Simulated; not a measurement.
# Li2Se4VN, a composed functional: a self-consistent calculation at fixed positions

Program: an electronic-structure code (development build), plane waves with its own PAW datasets. The cell is a stack of two films. It was generated, and needn't be a real material.

## Input

Lengths are in Å, energies in eV and positions fractional. Keys for the starting density, mixing and convergence are left out.

```yaml
crystal:
  lattice:
    - [3.196873, -0.010385, 0.018635]
    - [1.589442, 2.735402, 0.00033]
    - [0.096493, -0.053734, 16.378774]
  atoms:
    - { symbol: Li, position: [0.442486, 0.502358, 0.204669] }
    - { symbol: Li, position: [0.545232, 0.317351, 0.618922] }
    - { symbol: Se, position: [0.862303, 0.670635, 0.302155] }
    - { symbol: Se, position: [0.884625, 0.779045, 0.732233] }
    - { symbol: Se, position: [0.235922, 0.978537, 0.102842] }
    - { symbol: Se, position: [0.170869, 0.028876, 0.527575] }
    - { symbol: V, position: [0.512486, 0.690982, 0.879576] }
    - { symbol: "N", position: [0.235441, 0.316111, 0.935906] }
kpoints:
  mp_grid: { grid: [6, 7, 2], shift: [0.0, 0.0, 0.0] }
magnetization:
  spin_polarized: false
scf:
  occupations: { method: fermi_dirac, width: 0.047 }
  lower_state_search: "off"
hamiltonian:
  pseudopotentials: { kind: paw }
  xc:
    exchange: { pbe: { weight: 1.0, kappa: 0.986, mu: 0.1917 } }
    correlation: pbe
basis:
  ecutwfc: 420
```

## Result

- Free energy: -25522.0975 eV per cell, -3190.2622 eV per atom (its zero depends on the PAW datasets)
- Energy extrapolated to zero smearing: -25522.0722 eV per cell
- Valence electrons: 88
- k-points at the start of the run: 44
- Spin: not polarised

Electrons near each atom are the smooth valence density's integral over a sphere (radii in Å: Li 1.40, Se 1.40, V 1.40, N 1.02). The spheres may overlap, only waves up to 11 Å⁻¹ are summed, and the values aren't ionic charges.

| Atom | Electrons |
|---|---|
| Li 1 | 3.61 |
| Li 2 | 3.37 |
| Se 3 | 14.78 |
| Se 4 | 14.88 |
| Se 5 | 14.77 |
| Se 6 | 14.83 |
| V 7 | 12.22 |
| N 8 | 4.68 |

Long-wave Fourier components of the smooth valence density, as its integral over the cell times exp(-iG·r), in electrons:

| h k l | d, Å | Re | Im |
|---|---|---|---|
| 0 0 1 | 16.378 | 2.71 | 3.81 |
| 0 0 2 | 8.189 | -6.37 | -2.48 |
| 0 0 3 | 5.459 | -6.74 | 4.56 |
| 0 0 4 | 4.094 | 2.58 | -14.7 |
| 0 0 5 | 3.276 | -40.8 | 16.8 |
| 1 0 0 | 2.769 | 9.36 | -7.32 |
| 1 1 0 | 2.754 | -7.76 | -13.3 |
| 0 1 0 | 2.740 | 10.6 | 21.3 |
| 1 0 1 | 2.736 | -15.6 | -8.57 |
| 0 0 6 | 2.730 | -10.4 | -4.58 |
| 1 0 -1 | 2.724 | -7.45 | -2.39 |
| 1 1 1 | 2.719 | -5.68 | -2.32 |
| 1 1 -1 | 2.712 | 7.66 | -8.12 |
| 0 1 -1 | 2.706 | -0.70 | 1.73 |

This state isn't known to be the ground state.
